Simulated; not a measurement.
# Sr2Cd4, a composed functional: a self-consistent calculation at fixed positions

Program: an electronic-structure code (development build), plane waves with its own PAW datasets. The cell is strained, with displaced atoms. It was generated, and needn't be a real material.

## Input

Lengths are in Å, energies in eV and positions fractional. Keys for the starting density, mixing and convergence are left out.

```yaml
crystal:
  lattice:
    - [-2.685987, 4.083927, 4.278312]
    - [5.225916, -0.10962, 0.016665]
    - [2.51202, 4.067371, -4.366498]
  atoms:
    - { symbol: Sr, position: [0.296578, 0.049429, 0.19332] }
    - { symbol: Sr, position: [0.699413, 0.952588, 0.802154] }
    - { symbol: Cd, position: [0.892779, 0.328906, 0.230822] }
    - { symbol: Cd, position: [0.272038, 0.330896, 0.607712] }
    - { symbol: Cd, position: [0.10623, 0.670276, 0.779732] }
    - { symbol: Cd, position: [0.717901, 0.673363, 0.395742] }
kpoints:
  mp_grid: { grid: [2, 3, 2], shift: [0, 0, 0] }
magnetization:
  spin_polarized: false
scf:
  occupations: { method: fermi_dirac }
hamiltonian:
  pseudopotentials: { kind: paw }
  xc:
    exchange: pbe
    correlation: pbe
    exx: { coeff: 0.32, omega: 0.278 }
basis:
  ecutwfc: 420
```

## Result

The hybrid ran on the mesh above. Its free energy and density were then corrected to a 3×4×3 mesh, by adding the change that a PBE run showed between the two meshes.

- Free energy: -40133.6642 eV per cell, -6688.9440 eV per atom (its zero depends on the PAW datasets)
- Valence electrons: 100
- k-points at the start of the run: 8
- Spin: not polarised

Electrons near each atom are the smooth valence density's integral over a sphere (radii in Å: Sr 1.40, Cd 1.40). The spheres may overlap, only waves up to 11 Å⁻¹ are summed, and the values aren't ionic charges.

| Atom | Electrons |
|---|---|
| Sr 1 | 7.96 |
| Sr 2 | 7.96 |
| Cd 3 | 18.72 |
| Cd 4 | 18.73 |
| Cd 5 | 18.72 |
| Cd 6 | 18.72 |

Long-wave Fourier components of the smooth valence density, as its integral over the cell times exp(-iG·r), in electrons:

| h k l | d, Å | Re | Im |
|---|---|---|---|
| 0 0 1 | 5.997 | -17.5 | 0.20 |
| 1 0 0 | 5.871 | 17.3 | -0.16 |
| 0 1 0 | 4.483 | -18.9 | 0.09 |
| 1 -1 0 | 4.483 | 0.85 | 1.39 |
| 1 -1 -1 | 4.461 | -23.1 | -1.54 |
| 1 0 -1 | 4.330 | -21.3 | -1.26 |
| 0 1 1 | 4.314 | -0.27 | 0.22 |
| 1 0 1 | 4.072 | 34.7 | -0.54 |
| 0 1 -1 | 3.141 | 23.1 | 0.68 |
| 2 -1 -1 | 3.089 | -22.5 | -1.74 |
| 1 -1 1 | 3.088 | -28.0 | -1.40 |
| 1 -1 -2 | 3.066 | 24.2 | 1.17 |
| 1 1 0 | 3.046 | -22.0 | -0.40 |
| 2 -1 0 | 3.046 | -30.9 | -0.06 |

This state isn't known to be the ground state.
